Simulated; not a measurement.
# Ag5Pb2F6Si2Mg4O8, r2SCAN: a self-consistent calculation at fixed positions

Program: an electronic-structure code (development build), plane waves with its own PAW datasets. The cell is a stack of two films. It was generated, and needn't be a real material.

## Input

Lengths are in Å, energies in eV and positions fractional. Keys for the starting density, mixing and convergence are left out.

```yaml
crystal:
  lattice:
    - [6.222234, -0.025413, 0.017483]
    - [0.022559, -5.388789, -0.035945]
    - [0.031978, 0.074067, 11.158271]
  atoms:
    - { symbol: Ag, position: [0.82216, 0.359357, 0.093489] }
    - { symbol: Ag, position: [0.332186, 0.361893, 0.097337] }
    - { symbol: Pb, position: [0.087623, 0.388849, 0.464047] }
    - { symbol: Pb, position: [0.065188, 0.852668, 0.275855] }
    - { symbol: Ag, position: [0.567206, 0.111503, 0.363063] }
    - { symbol: Ag, position: [0.573071, 0.8906, 0.089401] }
    - { symbol: Ag, position: [0.582061, 0.606955, 0.369483] }
    - { symbol: F, position: [0.285914, 0.05431, 0.421234] }
    - { symbol: F, position: [0.274797, 0.954948, 0.09493] }
    - { symbol: F, position: [0.294138, 0.559028, 0.305793] }
    - { symbol: F, position: [0.887905, 0.750528, 0.094142] }
    - { symbol: F, position: [0.904099, 0.15725, 0.297306] }
    - { symbol: F, position: [0.89703, 0.677931, 0.442659] }
    - { symbol: Si, position: [0.715593, 0.060148, 0.944977] }
    - { symbol: Si, position: [0.214882, 0.863221, 0.819207] }
    - { symbol: Mg, position: [0.701076, 0.959238, 0.705582] }
    - { symbol: Mg, position: [0.217174, 0.456392, 0.694474] }
    - { symbol: Mg, position: [0.988727, 0.454065, 0.896706] }
    - { symbol: Mg, position: [0.467129, 0.445529, 0.884152] }
    - { symbol: O, position: [0.227356, 0.729444, 0.931199] }
    - { symbol: O, position: [0.726192, 0.198223, 0.838966] }
    - { symbol: O, position: [0.710095, 0.731566, 0.945628] }
    - { symbol: O, position: [0.232193, 0.183919, 0.799028] }
    - { symbol: O, position: [0.976146, 0.744052, 0.765359] }
    - { symbol: O, position: [0.994994, 0.167496, 0.632712] }
    - { symbol: O, position: [0.472821, 0.182346, 0.619342] }
    - { symbol: O, position: [0.466134, 0.703542, 0.752032] }
kpoints:
  mp_grid: { grid: [3, 4, 2], shift: [0.0, 0.0, 0.0] }
magnetization:
  spin_polarized: false
scf:
  occupations: { method: fermi_dirac, width: 0.0133 }
  lower_state_search: "off"
hamiltonian:
  pseudopotentials: { kind: paw }
  xc: r2scan
basis:
  ecutwfc: 500
```

## Result

- Free energy: -80243.9517 eV per cell, -2971.9982 eV per atom (its zero depends on the PAW datasets)
- Energy extrapolated to zero smearing: -80243.9486 eV per cell
- Valence electrons: 261
- k-points at the start of the run: 14
- Spin: not polarised

Electrons near each atom are the smooth valence density's integral over a sphere (radii in Å: Ag 1.40, Pb 1.40, F 0.96, Si 1.40, Mg 1.40, O 0.95). The spheres may overlap, only waves up to 11 Å⁻¹ are summed, and the values aren't ionic charges.

| Atom | Electrons |
|---|---|
| Ag 1 | 18.18 |
| Ag 2 | 18.02 |
| Pb 3 | 12.19 |
| Pb 4 | 12.24 |
| Ag 5 | 18.24 |
| Ag 6 | 18.82 |
| Ag 7 | 18.19 |
| F 8 | 6.81 |
| F 9 | 6.81 |
| F 10 | 6.83 |
| F 11 | 6.79 |
| F 12 | 6.83 |
| F 13 | 6.82 |
| Si 14 | 6.58 |
| Si 15 | 6.57 |
| Mg 16 | 9.33 |
| Mg 17 | 9.55 |
| Mg 18 | 9.21 |
| Mg 19 | 9.39 |
| O 20 | 6.02 |
| O 21 | 6.07 |
| O 22 | 5.82 |
| O 23 | 5.79 |
| O 24 | 5.79 |
| O 25 | 5.53 |
| O 26 | 5.47 |
| O 27 | 5.74 |

Long-wave Fourier components of the smooth valence density, as its integral over the cell times exp(-iG·r), in electrons:

| h k l | d, Å | Re | Im |
|---|---|---|---|
| 0 0 1 | 11.157 | 22.8 | -29.8 |
| 1 0 0 | 6.222 | -15.9 | 2.54 |
| 0 0 2 | 5.579 | -2.26 | 17.0 |
| 1 0 1 | 5.447 | 2.89 | 18.2 |
| 1 0 -1 | 5.421 | -13.5 | -3.30 |
| 0 1 0 | 5.388 | -9.71 | -7.68 |
| 0 1 -1 | 4.878 | -12.0 | 12.8 |
| 0 1 1 | 4.827 | -4.03 | 1.31 |
| 1 0 2 | 4.165 | -5.15 | 0.06 |
| 1 0 -2 | 4.142 | 0.47 | 12.9 |
| 1 1 0 | 4.090 | -22.9 | 14.8 |
| 1 -1 0 | 4.056 | -3.79 | 16.8 |
| 0 1 -2 | 3.902 | -1.94 | 7.07 |
| 0 1 2 | 3.850 | -26.3 | -20.1 |

This state isn't known to be the ground state.
